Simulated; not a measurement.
# SnTl2As2S6, a composed functional: a self-consistent calculation at fixed positions

Program: an electronic-structure code (development build), plane waves with its own PAW datasets. The cell matches entry 9012866 of the Crystallography Open Database, at 1.022 times its volume per atom.

## Input

Lengths are in Å, energies in eV and positions fractional. Keys for the starting density, mixing and convergence are left out.

```yaml
crystal:
  lattice:
    - [6.727892, 0.0, 0.0]
    - [-3.363946, 5.826526, 0.0]
    - [0.0, 0.0, 7.215362]
  atoms:
    - { symbol: Sn, position: [0.0, 0.0, 0.0] }
    - { symbol: Tl, position: [0.33333, 0.66667, 0.3823] }
    - { symbol: Tl, position: [0.66667, 0.33333, 0.6177] }
    - { symbol: As, position: [0.33333, 0.66667, 0.9266] }
    - { symbol: As, position: [0.66667, 0.33333, 0.0734] }
    - { symbol: S, position: [0.2051, 0.3346, 0.7684] }
    - { symbol: S, position: [0.6654, 0.8705, 0.7684] }
    - { symbol: S, position: [0.1295, 0.7949, 0.7684] }
    - { symbol: S, position: [0.7949, 0.6654, 0.2316] }
    - { symbol: S, position: [0.3346, 0.1295, 0.2316] }
    - { symbol: S, position: [0.8705, 0.2051, 0.2316] }
kpoints:
  mp_grid: { grid: [3, 3, 3], shift: [0.0, 0.0, 0.5] }
magnetization:
  spin_polarized: false
scf:
  occupations: { method: fermi_dirac }
  lower_state_search: "off"
hamiltonian:
  pseudopotentials: { kind: paw }
  xc: { exchange: { slater: 0.11, rpw86: 0.89 }, correlation: pbe }
basis:
  ecutwfc: 420
```

## Result

- Free energy: -44197.9116 eV per cell, -4017.9920 eV per atom (its zero depends on the PAW datasets)
- Energy extrapolated to zero smearing: -44197.9100 eV per cell
- Valence electrons: 106
- k-points at the start of the run: 8
- Spin: not polarised

Electrons near each atom are the smooth valence density's integral over a sphere (radii in Å: Sn 1.40, Tl 1.40, As 1.40, S 1.32). The spheres may overlap, only waves up to 11 Å⁻¹ are summed, and the values aren't ionic charges.

| Atom | Electrons |
|---|---|
| Sn 1 | 12.22 |
| Tl 2 | 11.12 |
| Tl 3 | 11.12 |
| As 4 | 14.17 |
| As 5 | 14.17 |
| S 6 | 5.32 |
| S 7 | 5.32 |
| S 8 | 5.32 |
| S 9 | 5.32 |
| S 10 | 5.32 |
| S 11 | 5.32 |

Long-wave Fourier components of the smooth valence density, as its integral over the cell times exp(-iG·r), in electrons:

| h k l | d, Å | Re | Im |
|---|---|---|---|
| 0 0 1 | 7.215 | 23.7 | 0.00 |
| 0 1 0 | 5.827 | -7.69 | 0.00 |
| 1 0 0 | 5.827 | -7.69 | 0.00 |
| 1 -1 0 | 5.827 | -7.69 | 0.00 |
| 0 1 1 | 4.533 | 2.01 | 0.00 |
| 0 1 -1 | 4.533 | 12.2 | 0.00 |
| 1 0 1 | 4.533 | 12.2 | 0.00 |
| 1 0 -1 | 4.533 | 2.01 | 0.00 |
| 1 -1 1 | 4.533 | 2.01 | 0.00 |
| 1 -1 -1 | 4.533 | 12.2 | 0.00 |
| 0 0 2 | 3.608 | 4.18 | 0.00 |
| 1 1 0 | 3.364 | 38.7 | 0.00 |
| 2 -1 0 | 3.364 | 38.7 | 0.00 |
| 1 -2 0 | 3.364 | 38.7 | 0.00 |

This state isn't known to be the ground state.
